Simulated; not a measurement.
# Ge2Fe4O8, PBE: a self-consistent calculation at fixed positions

Program: an electronic-structure code (development build), plane waves with its own PAW datasets. The cell is a slab in vacuum. It was generated, and needn't be a real material.

## Input

Lengths are in Å, energies in eV and positions fractional. Keys for the starting density, mixing and convergence are left out.

```yaml
crystal:
  lattice:
    - [6.138982, 0.0, 0.0]
    - [-2.970801, -5.145283, 0.0]
    - [0.0, 0.0, 14.358439]
  atoms:
    - { symbol: Ge, position: [0.241871, 0.174324, 0.154655] }
    - { symbol: Ge, position: [0.923424, 0.553405, 0.070528] }
    - { symbol: Fe, position: [0.74745, 0.166258, 0.290972] }
    - { symbol: Fe, position: [0.232173, 0.63566, 0.307799] }
    - { symbol: Fe, position: [0.710723, 0.643677, 0.296795] }
    - { symbol: Fe, position: [0.575902, 0.838985, 0.127467] }
    - { symbol: O, position: [0.400466, 0.480985, 0.223282] }
    - { symbol: O, position: [0.247334, 0.716442, 0.043979] }
    - { symbol: O, position: [0.373833, 0.004906, 0.209104] }
    - { symbol: O, position: [0.918194, 0.531416, 0.207635] }
    - { symbol: O, position: [0.909719, 0.98657, 0.212566] }
    - { symbol: O, position: [0.789889, 0.235378, 0.051793] }
    - { symbol: O, position: [0.240863, 0.198859, 0.041924] }
    - { symbol: O, position: [0.793987, 0.732659, 0.037608] }
kpoints:
  mp_grid: { grid: [4, 4, 1], shift: [0.0, 0.5, 0.0] }
magnetization:
  spin_polarized: false
scf:
  occupations: { method: fermi_dirac }
  lower_state_search: "off"
hamiltonian:
  pseudopotentials: { kind: paw }
  xc: pbe
basis:
  ecutwfc: 420
```

## Result

- Free energy: -31031.3348 eV per cell, -2216.5239 eV per atom (its zero depends on the PAW datasets)
- Energy extrapolated to zero smearing: -31030.8581 eV per cell
- Valence electrons: 140
- k-points at the start of the run: 8
- Spin: not polarised

Electrons near each atom are the smooth valence density's integral over a sphere (radii in Å: Ge 1.40, Fe 1.40, O 0.95). The spheres may overlap, only waves up to 11 Å⁻¹ are summed, and the values aren't ionic charges.

| Atom | Electrons |
|---|---|
| Ge 1 | 14.70 |
| Ge 2 | 15.02 |
| Fe 3 | 15.09 |
| Fe 4 | 15.06 |
| Fe 5 | 15.35 |
| Fe 6 | 15.11 |
| O 7 | 5.64 |
| O 8 | 5.55 |
| O 9 | 5.63 |
| O 10 | 5.54 |
| O 11 | 5.58 |
| O 12 | 5.64 |
| O 13 | 5.61 |
| O 14 | 5.63 |

Long-wave Fourier components of the smooth valence density, as its integral over the cell times exp(-iG·r), in electrons:

| h k l | d, Å | Re | Im |
|---|---|---|---|
| 0 0 1 | 14.358 | 45.4 | -103 |
| 0 0 2 | 7.179 | -34.2 | -33.2 |
| 1 0 0 | 5.316 | 0.95 | 11.9 |
| 1 -1 0 | 5.228 | -7.79 | 6.58 |
| 0 1 0 | 5.145 | -8.46 | 15.2 |
| 1 0 1 | 4.986 | 14.5 | 3.50 |
| 1 0 -1 | 4.986 | -3.81 | -4.41 |
| 1 -1 1 | 4.912 | 9.85 | -0.79 |
| 1 -1 -1 | 4.912 | -7.13 | -9.74 |
| 0 1 1 | 4.844 | 13.1 | 7.18 |
| 0 1 -1 | 4.844 | -7.23 | -2.47 |
| 0 0 3 | 4.786 | 14.8 | 2.69 |
| 1 0 2 | 4.272 | 4.55 | -4.58 |
| 1 0 -2 | 4.272 | 15.6 | -4.10 |

This state isn't known to be the ground state.
